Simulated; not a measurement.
# O3Gd2Na2, r2SCAN: a self-consistent calculation at fixed positions

Program: an electronic-structure code (development build), plane waves with its own PAW datasets. The cell is a crystal's, with a point defect. It was generated, and needn't be a real material.

## Input

Lengths are in Å, energies in eV and positions fractional. Keys for the starting density, mixing and convergence are left out.

```yaml
crystal:
  lattice:
    - [0.073126, 4.515419, 0.050572]
    - [4.664996, 0.073126, -0.022847]
    - [2.394843, 2.237202, -5.410713]
  atoms:
    - { symbol: O, position: [0.245945, 0.183296, 0.581491] }
    - { symbol: O, position: [0.926299, 0.460119, 0.043078] }
    - { symbol: O, position: [0.789742, 0.799408, 0.432497] }
    - { symbol: Gd, position: [0.947155, 0.012058, 0.997277] }
    - { symbol: Gd, position: [0.749433, 0.172086, 0.522815] }
    - { symbol: Na, position: [0.47616, 0.533265, 0.984276] }
    - { symbol: Na, position: [0.244212, 0.75263, 0.499657] }
kpoints:
  mp_grid: { grid: [4, 4, 4], shift: [0.0, 0.5, 0.0] }
magnetization:
  spin_polarized: false
scf:
  occupations: { method: fermi_dirac }
  lower_state_search: standard
hamiltonian:
  pseudopotentials: { kind: paw }
  xc: r2scan
basis:
  ecutwfc: 500
```

## Result

- Free energy: -23367.0265 eV per cell, -3338.1466 eV per atom (its zero depends on the PAW datasets)
- Energy extrapolated to zero smearing: -23366.8700 eV per cell
- Valence electrons: 72
- k-points at the start of the run: 32
- Spin: not polarised

Electrons near each atom are the smooth valence density's integral over a sphere (radii in Å: O 0.95, Gd 1.40, Na 1.40). The spheres may overlap, only waves up to 11 Å⁻¹ are summed, and the values aren't ionic charges.

| Atom | Electrons |
|---|---|
| O 1 | 5.72 |
| O 2 | 5.67 |
| O 3 | 5.75 |
| Gd 4 | 15.97 |
| Gd 5 | 16.15 |
| Na 6 | 8.46 |
| Na 7 | 8.53 |

Long-wave Fourier components of the smooth valence density, as its integral over the cell times exp(-iG·r), in electrons:

| h k l | d, Å | Re | Im |
|---|---|---|---|
| 0 0 1 | 5.423 | -4.50 | 2.08 |
| 0 1 1 | 4.300 | -2.98 | 5.23 |
| 0 1 0 | 4.268 | 11.1 | -4.86 |
| 1 0 0 | 4.199 | 11.6 | 11.1 |
| 1 0 1 | 4.135 | 11.6 | -2.42 |
| 1 1 1 | 3.296 | 5.43 | -3.80 |
| 1 -1 0 | 3.192 | 4.38 | 9.02 |
| 0 1 2 | 2.872 | -3.33 | -2.23 |
| 1 0 -1 | 2.852 | 2.52 | 2.66 |
| 0 1 -1 | 2.843 | -12.6 | -0.25 |
| 1 1 0 | 2.828 | 20.5 | 4.62 |
| 1 1 2 | 2.806 | 19.9 | 6.27 |
| 1 0 2 | 2.792 | 4.40 | 5.28 |
| 1 -1 -1 | 2.779 | 18.8 | 1.46 |

This state isn't known to be the ground state.
